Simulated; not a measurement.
# Dy4InGe4Ni2, PBE: a self-consistent calculation at fixed positions

Program: an electronic-structure code (development build), plane waves with its own PAW datasets. The cell is strained, with displaced atoms. It was generated, and needn't be a real material.

## Input

Lengths are in Å, energies in eV and positions fractional. Keys for the starting density, mixing and convergence are left out.

```yaml
crystal:
  lattice:
    - [0.087075, 4.421787, -0.034162]
    - [7.851541, -2.051896, 0.021756]
    - [2.287208, 0.099969, -6.869708]
  atoms:
    - { symbol: Dy, position: [0.42587, 0.83776, 0.389682] }
    - { symbol: Dy, position: [0.53297, 0.154989, 0.647217] }
    - { symbol: Dy, position: [0.300354, 0.690146, 0.938184] }
    - { symbol: Dy, position: [0.726975, 0.29339, 0.066265] }
    - { symbol: In, position: [0.029126, 0.990633, 0.994448] }
    - { symbol: Ge, position: [0.25862, 0.42301, 0.729711] }
    - { symbol: Ge, position: [0.806147, 0.625793, 0.248443] }
    - { symbol: Ge, position: [0.982611, 0.106615, 0.371902] }
    - { symbol: Ge, position: [0.98011, 0.890391, 0.659513] }
    - { symbol: Ni, position: [0.163466, 0.437797, 0.333314] }
    - { symbol: Ni, position: [0.773896, 0.567557, 0.619836] }
kpoints:
  mp_grid: { grid: [4, 3, 3], shift: [0.0, 0.0, 0.5] }
magnetization:
  spin_polarized: false
scf:
  occupations: { method: fermi_dirac }
  lower_state_search: "off"
hamiltonian:
  pseudopotentials: { kind: paw }
  xc: pbe
basis:
  ecutwfc: 420
```

## Result

- Free energy: -76870.2053 eV per cell, -6988.2005 eV per atom (its zero depends on the PAW datasets)
- Energy extrapolated to zero smearing: -76868.6461 eV per cell
- Valence electrons: 185
- k-points at the start of the run: 19
- Spin: not polarised

Electrons near each atom are the smooth valence density's integral over a sphere (radii in Å: Dy 1.40, In 1.40, Ge 1.40, Ni 1.38). The spheres may overlap, only waves up to 11 Å⁻¹ are summed, and the values aren't ionic charges.

| Atom | Electrons |
|---|---|
| Dy 1 | 17.90 |
| Dy 2 | 17.92 |
| Dy 3 | 17.90 |
| Dy 4 | 17.90 |
| In 5 | 11.52 |
| Ge 6 | 12.96 |
| Ge 7 | 12.97 |
| Ge 8 | 13.22 |
| Ge 9 | 13.24 |
| Ni 10 | 17.42 |
| Ni 11 | 17.53 |

Long-wave Fourier components of the smooth valence density, as its integral over the cell times exp(-iG·r), in electrons:

| h k l | d, Å | Re | Im |
|---|---|---|---|
| 0 1 0 | 7.489 | -12.0 | 4.48 |
| 0 0 1 | 6.870 | -18.4 | 1.18 |
| 0 1 1 | 6.111 | -3.78 | 1.38 |
| 0 1 -1 | 4.417 | -3.03 | -5.58 |
| 1 0 0 | 4.277 | 9.97 | -0.91 |
| 1 -1 0 | 4.201 | -10.6 | 0.52 |
| 0 2 1 | 3.834 | -14.0 | 5.22 |
| 1 0 1 | 3.815 | 6.90 | -14.5 |
| 0 2 0 | 3.745 | 5.12 | -4.42 |
| 1 -1 -1 | 3.707 | -31.8 | -7.86 |
| 0 1 2 | 3.578 | 0.44 | 8.48 |
| 1 -1 1 | 3.472 | 10.0 | 9.49 |
| 1 0 -1 | 3.471 | -1.51 | 8.95 |
| 0 0 2 | 3.435 | -5.39 | -3.46 |

This state isn't known to be the ground state.
